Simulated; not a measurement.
# Ge2O8Cd2Li4, PBE: a self-consistent calculation at fixed positions

Program: an electronic-structure code (development build), plane waves with its own PAW datasets. The cell is disordered. It was generated, and needn't be a real material.

## Input

Lengths are in Å, energies in eV and positions fractional. Keys for the starting density, mixing and convergence are left out.

```yaml
crystal:
  lattice:
    - [6.321308, 0.795414, 0.299114]
    - [0.649432, 5.860351, 1.150769]
    - [-0.341253, 0.076566, 5.441918]
  atoms:
    - { symbol: Ge, position: [0.005254, 0.133545, 0.857555] }
    - { symbol: Ge, position: [0.873343, 0.971475, 0.465911] }
    - { symbol: O, position: [0.983549, 0.742007, 0.841911] }
    - { symbol: O, position: [0.508393, 0.459555, 0.161041] }
    - { symbol: O, position: [0.698429, 0.086897, 0.99077] }
    - { symbol: O, position: [0.730814, 0.387514, 0.963257] }
    - { symbol: O, position: [0.929808, 0.511279, 0.694883] }
    - { symbol: O, position: [0.965242, 0.475082, 0.061558] }
    - { symbol: Cd, position: [0.446601, 0.087016, 0.294589] }
    - { symbol: Cd, position: [0.1717, 0.686929, 0.240207] }
    - { symbol: Li, position: [0.612962, 0.321493, 0.604627] }
    - { symbol: Li, position: [0.724909, 0.66396, 0.287407] }
    - { symbol: Li, position: [0.279944, 0.831536, 0.672401] }
    - { symbol: Li, position: [0.269451, 0.40154, 0.86747] }
    - { symbol: O, position: [0.069569, 0.173645, 0.234476] }
    - { symbol: O, position: [0.944034, 0.320766, 0.470539] }
kpoints:
  mp_grid: { grid: [3, 3, 4], shift: [0.5, 0.5, 0.5] }
magnetization:
  spin_polarized: false
scf:
  occupations: { method: fermi_dirac }
  lower_state_search: "off"
hamiltonian:
  pseudopotentials: { kind: paw }
  xc: pbe
basis:
  ecutwfc: 420
```

## Result

- Free energy: -30436.3268 eV per cell, -1902.2704 eV per atom (its zero depends on the PAW datasets)
- Energy extrapolated to zero smearing: -30436.2602 eV per cell
- Valence electrons: 128
- k-points at the start of the run: 18
- Spin: not polarised

Electrons near each atom are the smooth valence density's integral over a sphere (radii in Å: Ge 1.40, O 0.95, Cd 1.40, Li 1.40). The spheres may overlap, only waves up to 11 Å⁻¹ are summed, and the values aren't ionic charges.

| Atom | Electrons |
|---|---|
| Ge 1 | 13.00 |
| Ge 2 | 12.84 |
| O 3 | 5.50 |
| O 4 | 5.47 |
| O 5 | 5.49 |
| O 6 | 5.40 |
| O 7 | 5.46 |
| O 8 | 5.45 |
| Cd 9 | 18.78 |
| Cd 10 | 18.74 |
| Li 11 | 2.85 |
| Li 12 | 2.79 |
| Li 13 | 2.73 |
| Li 14 | 2.78 |
| O 15 | 5.54 |
| O 16 | 5.51 |

Long-wave Fourier components of the smooth valence density, as the integral over the cell of the density times exp(-iG·r), in electrons:

| h k l | d, Å | Re | Im |
|---|---|---|---|
| 1 0 0 | 6.183 | 28.0 | 0.94 |
| 0 1 0 | 5.708 | 9.62 | -11.8 |
| 0 0 1 | 5.334 | 4.94 | -26.0 |
| 1 1 0 | 4.825 | 8.61 | 10.8 |
| 0 1 1 | 4.376 | -8.23 | -9.90 |
| 1 0 -1 | 4.172 | 19.5 | -19.3 |
| 1 0 1 | 3.917 | -15.3 | 17.0 |
| 1 1 1 | 3.825 | 19.0 | 1.15 |
| 1 -1 0 | 3.760 | -18.2 | -4.88 |
| 0 1 -1 | 3.548 | -17.7 | -0.46 |
| 1 1 -1 | 3.374 | -7.96 | -9.31 |
| 1 -1 -1 | 3.363 | 4.79 | -16.2 |
| 2 0 0 | 3.091 | 21.6 | 5.88 |
| 2 1 0 | 3.050 | 16.0 | -7.46 |

This state isn't known to be the ground state.
